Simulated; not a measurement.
# O6B2Cs2Fe4, r2SCAN: a self-consistent calculation at fixed positions

Program: an electronic-structure code (development build), plane waves with its own PAW datasets. The cell is a known structure type with other elements put in, at an estimated volume. It was generated, and needn't be a real material.

## Input

Lengths are in Å, energies in eV and positions fractional. Keys for the starting density, mixing and convergence are left out.

```yaml
crystal:
  lattice:
    - [5.952114, 0.0, 0.0]
    - [0.0, 5.508697, 0.0]
    - [0.0, 0.0, 5.322625]
  atoms:
    - { symbol: O, position: [0.25, 0.9556, 0.6512] }
    - { symbol: O, position: [0.25, 0.5444, 0.6512] }
    - { symbol: O, position: [0.75, 0.0444, 0.3488] }
    - { symbol: O, position: [0.75, 0.4556, 0.3488] }
    - { symbol: B, position: [0.25, 0.75, 0.7817] }
    - { symbol: B, position: [0.75, 0.25, 0.2183] }
    - { symbol: O, position: [0.25, 0.75, 0.0279] }
    - { symbol: O, position: [0.75, 0.25, 0.9721] }
    - { symbol: Cs, position: [0.75, 0.75, 0.8694] }
    - { symbol: Cs, position: [0.25, 0.25, 0.1306] }
    - { symbol: Fe, position: [0.482, 0.75, 0.3581], spin: 4.0 }
    - { symbol: Fe, position: [0.018, 0.75, 0.3581], spin: 4.0 }
    - { symbol: Fe, position: [0.982, 0.25, 0.6419], spin: 4.0 }
    - { symbol: Fe, position: [0.518, 0.25, 0.6419], spin: 4.0 }
kpoints:
  mp_grid: { grid: [3, 3, 4], shift: [0.5, 0.5, 0.5] }
magnetization:
  spin_polarized: true
scf:
  occupations: { method: fermi_dirac }
hamiltonian:
  pseudopotentials: { kind: paw }
  xc: r2scan
basis:
  ecutwfc: 500
```

## Result

- Free energy: -33037.5178 eV per cell, -2359.8227 eV per atom (its zero depends on the PAW datasets)
- Energy extrapolated to zero smearing: -33037.4811 eV per cell
- Valence electrons: 124
- k-points at the start of the run: 18 (the crystal's symmetry wasn't imposed)
- Spin: collinear
- Total spin moment of the cell: about 12.4 μB

Electrons near each atom are the smooth valence density's integral over a sphere (radii in Å: O 0.95, B 1.15, Cs 1.40, Fe 1.40). The spheres may overlap, only waves up to 11 Å⁻¹ are summed, and the values aren't ionic charges. The spin moments are the program's own, from other spheres that don't overlap.

| Atom | Electrons | Spin moment, μB |
|---|---|---|
| O 1 | 5.92 | 0.05 |
| O 2 | 5.92 | 0.05 |
| O 3 | 5.92 | 0.05 |
| O 4 | 5.92 | 0.05 |
| B 5 | 6.16 | 0.00 |
| B 6 | 6.16 | 0.00 |
| O 7 | 5.97 | 0.03 |
| O 8 | 5.97 | 0.03 |
| Cs 9 | 6.81 | 0.02 |
| Cs 10 | 6.81 | 0.02 |
| Fe 11 | 15.26 | 2.77 |
| Fe 12 | 15.26 | 2.77 |
| Fe 13 | 15.26 | 2.77 |
| Fe 14 | 15.26 | 2.77 |

Long-wave Fourier components of the smooth valence density, as its integral over the cell times exp(-iG·r), in electrons:

| h k l | d, Å | Re | Im |
|---|---|---|---|
| 0 0 1 | 5.323 | -28.2 | 0.00 |
| 1 1 0 | 4.043 | 16.1 | 0.04 |
| 1 -1 0 | 4.043 | -16.1 | 0.04 |
| 1 0 1 | 3.968 | 6.95 | 0.00 |
| 1 0 -1 | 3.968 | -6.95 | 0.00 |
| 0 1 1 | 3.828 | 27.5 | 0.02 |
| 0 1 -1 | 3.828 | -27.5 | -0.02 |
| 1 1 1 | 3.220 | -1.19 | -0.01 |
| 1 1 -1 | 3.220 | -1.19 | -0.01 |
| 1 -1 1 | 3.220 | 1.19 | -0.01 |
| 1 -1 -1 | 3.220 | 1.19 | -0.01 |
| 2 0 0 | 2.976 | 9.31 | 0.00 |
| 0 2 0 | 2.754 | -44.7 | -0.01 |
| 0 0 2 | 2.661 | -8.56 | 0.00 |

This state isn't known to be the ground state.
